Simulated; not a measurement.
# Pb2Cr4O8, a composed functional: a self-consistent calculation at fixed positions

Program: an electronic-structure code (development build), plane waves with its own PAW datasets. The cell is a known structure type with other elements put in, at an estimated volume, with no exact symmetry. It was generated, and needn't be a real material.

## Input

Lengths are in Å, energies in eV and positions fractional. Keys for the starting density, mixing and convergence are left out.

```yaml
crystal:
  lattice:
    - [2.79287746, 0.0, 4.39000012]
    - [0.0, 8.35573301, 0.0]
    - [-2.41142587, 0.0, 4.39000012]
  atoms:
    - { symbol: Pb, position: [0.9401, 0.75, 0.0297] }
    - { symbol: Pb, position: [0.0598, 0.25, 0.9698] }
    - { symbol: Cr, position: [0.6547, 0.9454, 0.6402] }
    - { symbol: Cr, position: [0.3417, 0.0537, 0.2965] }
    - { symbol: Cr, position: [0.3425, 0.4456, 0.2966] }
    - { symbol: Cr, position: [0.656, 0.5538, 0.6385] }
    - { symbol: O, position: [0.6183, 0.9432, 0.0032] }
    - { symbol: O, position: [0.6196, 0.5554, 0.0022] }
    - { symbol: O, position: [0.9988, 0.0001, 0.3593] }
    - { symbol: O, position: [0.9995, 0.4988, 0.3591] }
    - { symbol: O, position: [0.3812, 0.0561, 0.6219] }
    - { symbol: O, position: [0.3892, 0.4425, 0.6146] }
    - { symbol: O, position: [0.3705, 0.2505, 0.1625] }
    - { symbol: O, position: [0.631, 0.7502, 0.5313] }
kpoints:
  mp_grid: { grid: [4, 2, 4], shift: [0.0, 0.0, 0.0] }
magnetization:
  spin_polarized: false
scf:
  occupations: { method: gaussian, width: 0.0205 }
  lower_state_search: "off"
hamiltonian:
  pseudopotentials: { kind: paw }
  xc: { exchange: slater, correlation: lyp }
basis:
  ecutwfc: 420
```

## Result

- Free energy: -40556.8678 eV per cell, -2896.9191 eV per atom (its zero depends on the PAW datasets)
- Energy extrapolated to zero smearing: -40556.8673 eV per cell
- Valence electrons: 132
- k-points at the start of the run: 20
- Spin: not polarised

Electrons near each atom are the smooth valence density's integral over a sphere (radii in Å: Pb 1.40, Cr 1.40, O 0.95). The spheres may overlap, only waves up to 11 Å⁻¹ are summed, and the values aren't ionic charges.

| Atom | Electrons |
|---|---|
| Pb 1 | 11.95 |
| Pb 2 | 11.94 |
| Cr 3 | 15.83 |
| Cr 4 | 15.78 |
| Cr 5 | 15.87 |
| Cr 6 | 15.86 |
| O 7 | 5.78 |
| O 8 | 5.78 |
| O 9 | 5.78 |
| O 10 | 5.79 |
| O 11 | 5.78 |
| O 12 | 5.80 |
| O 13 | 5.79 |
| O 14 | 5.80 |

Long-wave Fourier components of the smooth valence density, as its integral over the cell times exp(-iG·r), in electrons:

| h k l | d, Å | Re | Im |
|---|---|---|---|
| 0 1 0 | 8.356 | -0.01 | -0.07 |
| 1 0 0 | 4.561 | -18.6 | 0.10 |
| 0 0 1 | 4.391 | -7.54 | -8.85 |
| 1 0 1 | 4.390 | -7.17 | -8.84 |
| 0 2 0 | 4.178 | 30.6 | 0.42 |
| 1 1 0 | 4.004 | -31.0 | -0.32 |
| 1 -1 0 | 4.004 | 31.2 | -0.28 |
| 0 1 1 | 3.887 | -11.6 | -3.79 |
| 0 1 -1 | 3.887 | 12.0 | -4.19 |
| 1 1 1 | 3.886 | 11.7 | 4.15 |
| 1 -1 1 | 3.886 | -11.8 | -4.19 |
| 1 2 0 | 3.081 | -25.6 | -0.27 |
| 1 -2 0 | 3.081 | -25.4 | 0.35 |
| 0 2 1 | 3.027 | -29.9 | -2.47 |

This state isn't known to be the ground state.
